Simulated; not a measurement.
# Pb2F2Cl2, a composed functional: a self-consistent calculation at fixed positions

Program: an electronic-structure code (development build), plane waves with its own PAW datasets. The cell is a crystal's, with a point defect. It was generated, and needn't be a real material.

## Input

Lengths are in Å, energies in eV and positions fractional. Keys for the starting density, mixing and convergence are left out.

```yaml
crystal:
  lattice:
    - [4.060683, -0.015929, 0.007346]
    - [-0.015929, 4.077303, 0.016264]
    - [0.012951, 0.028674, 7.18786]
  atoms:
    - { symbol: Pb, position: [0.250775, 0.266743, 0.189966] }
    - { symbol: F, position: [0.733186, 0.78677, 0.791414] }
    - { symbol: Pb, position: [0.277434, 0.814376, 0.003186] }
    - { symbol: F, position: [0.819217, 0.2335, 0.987789] }
    - { symbol: Cl, position: [0.222614, 0.267758, 0.618751] }
    - { symbol: Cl, position: [0.799132, 0.861707, 0.342621] }
kpoints:
  mp_grid: { grid: [3, 3, 2], shift: [0, 0, 0] }
magnetization:
  spin_polarized: false
scf:
  occupations: { method: fermi_dirac }
hamiltonian:
  pseudopotentials: { kind: paw }
  xc: { exchange: pbe, correlation: pbe, exx: { coeff: 0.093 } }
total_charge: -1
basis:
  ecutwfc: 420
```

## Result

The hybrid ran on the mesh above. Its free energy and density were then corrected to a 5×5×3 mesh, by adding the change that a PBE run showed between the two meshes.

- Free energy: -27578.1031 eV per cell, -4596.3505 eV per atom (its zero depends on the PAW datasets)
- Valence electrons: 57
- k-points at the start of the run: 10
- Spin: not polarised

Electrons near each atom are the smooth valence density's integral over a sphere (radii in Å: Pb 1.40, F 0.96, Cl 1.28). The spheres may overlap, only waves up to 11 Å⁻¹ are summed, and the values aren't ionic charges.

| Atom | Electrons |
|---|---|
| Pb 1 | 12.48 |
| F 2 | 6.65 |
| Pb 3 | 12.35 |
| F 4 | 6.72 |
| Cl 5 | 6.20 |
| Cl 6 | 6.26 |

Long-wave Fourier components of the smooth valence density, as its integral over the cell times exp(-iG·r), in electrons:

| h k l | d, Å | Re | Im |
|---|---|---|---|
| 0 0 1 | 7.188 | 17.0 | -5.29 |
| 0 1 0 | 4.077 | 7.36 | -2.04 |
| 1 0 0 | 4.061 | 2.53 | -7.40 |
| 0 0 2 | 3.594 | 1.61 | -3.17 |
| 0 1 1 | 3.558 | -4.36 | 1.19 |
| 1 0 1 | 3.541 | -8.64 | -4.89 |
| 0 1 -1 | 3.534 | 10.1 | 2.32 |
| 1 0 -1 | 3.530 | 7.78 | -3.04 |
| 1 -1 0 | 2.888 | 6.87 | 5.79 |
| 1 1 0 | 2.866 | -6.41 | -1.51 |
| 0 1 2 | 2.707 | -9.23 | 3.29 |
| 1 0 2 | 2.696 | -12.6 | -2.51 |
| 1 0 -2 | 2.686 | 15.0 | -3.49 |
| 0 1 -2 | 2.685 | 12.7 | -2.85 |

This state isn't known to be the ground state.
